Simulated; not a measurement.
# La2Ga2O2Ag2, a composed functional: a self-consistent calculation at fixed positions

Program: an electronic-structure code (development build), plane waves with its own PAW datasets. The cell is a known structure type with other elements put in, at an estimated volume. It was generated, and needn't be a real material.

## Input

Lengths are in Å, energies in eV and positions fractional. Keys for the starting density, mixing and convergence are left out.

```yaml
crystal:
  lattice:
    - [4.063455, 0.0, 0.0]
    - [0.0, 4.063455, 0.0]
    - [0.0, 0.0, 9.055101]
  atoms:
    - { symbol: La, position: [0.25, 0.25, 0.13612] }
    - { symbol: La, position: [0.75, 0.75, 0.86388] }
    - { symbol: Ga, position: [0.25, 0.25, 0.69432] }
    - { symbol: Ga, position: [0.75, 0.75, 0.30568] }
    - { symbol: O, position: [0.75, 0.25, 0.0] }
    - { symbol: O, position: [0.25, 0.75, 0.0] }
    - { symbol: Ag, position: [0.75, 0.25, 0.5] }
    - { symbol: Ag, position: [0.25, 0.75, 0.5] }
kpoints:
  mp_grid: { grid: [5, 5, 2], shift: [0.0, 0.0, 0.0] }
magnetization:
  spin_polarized: false
scf:
  occupations: { method: cold, width: 0.0318 }
  lower_state_search: "off"
hamiltonian:
  pseudopotentials: { kind: paw }
  xc: { exchange: r2scan, correlation: pbe }
basis:
  ecutwfc: 500
```

## Result

- Free energy: -36459.2679 eV per cell, -4557.4085 eV per atom (its zero depends on the PAW datasets)
- Energy extrapolated to zero smearing: -36459.2680 eV per cell
- Valence electrons: 98
- k-points at the start of the run: 12
- Spin: not polarised

Electrons near each atom are the smooth valence density's integral over a sphere (radii in Å: La 1.40, Ga 1.40, O 0.95, Ag 1.40). The spheres may overlap, only waves up to 11 Å⁻¹ are summed, and the values aren't ionic charges.

| Atom | Electrons |
|---|---|
| La 1 | 8.30 |
| La 2 | 8.30 |
| Ga 3 | 12.01 |
| Ga 4 | 12.01 |
| O 5 | 5.75 |
| O 6 | 5.75 |
| Ag 7 | 18.16 |
| Ag 8 | 18.16 |

Long-wave Fourier components of the smooth valence density, as its integral over the cell times exp(-iG·r), in electrons:

| h k l | d, Å | Re | Im |
|---|---|---|---|
| 0 0 1 | 9.055 | -20.3 | 0.00 |
| 0 0 2 | 4.528 | 23.7 | 0.00 |
| 0 1 1 | 3.707 | 10.7 | 0.00 |
| 0 1 -1 | 3.707 | -10.7 | 0.00 |
| 1 0 1 | 3.707 | 10.7 | 0.00 |
| 1 0 -1 | 3.707 | -10.7 | 0.00 |
| 0 1 2 | 3.024 | -19.7 | 0.00 |
| 0 1 -2 | 3.024 | 19.7 | 0.00 |
| 1 0 2 | 3.024 | -19.7 | 0.00 |
| 1 0 -2 | 3.024 | 19.7 | 0.00 |
| 0 0 3 | 3.018 | -7.11 | 0.00 |
| 1 1 0 | 2.873 | 8.22 | 0.00 |
| 1 -1 0 | 2.873 | -8.22 | 0.00 |
| 1 1 1 | 2.739 | -13.5 | 0.00 |

This state isn't known to be the ground state.
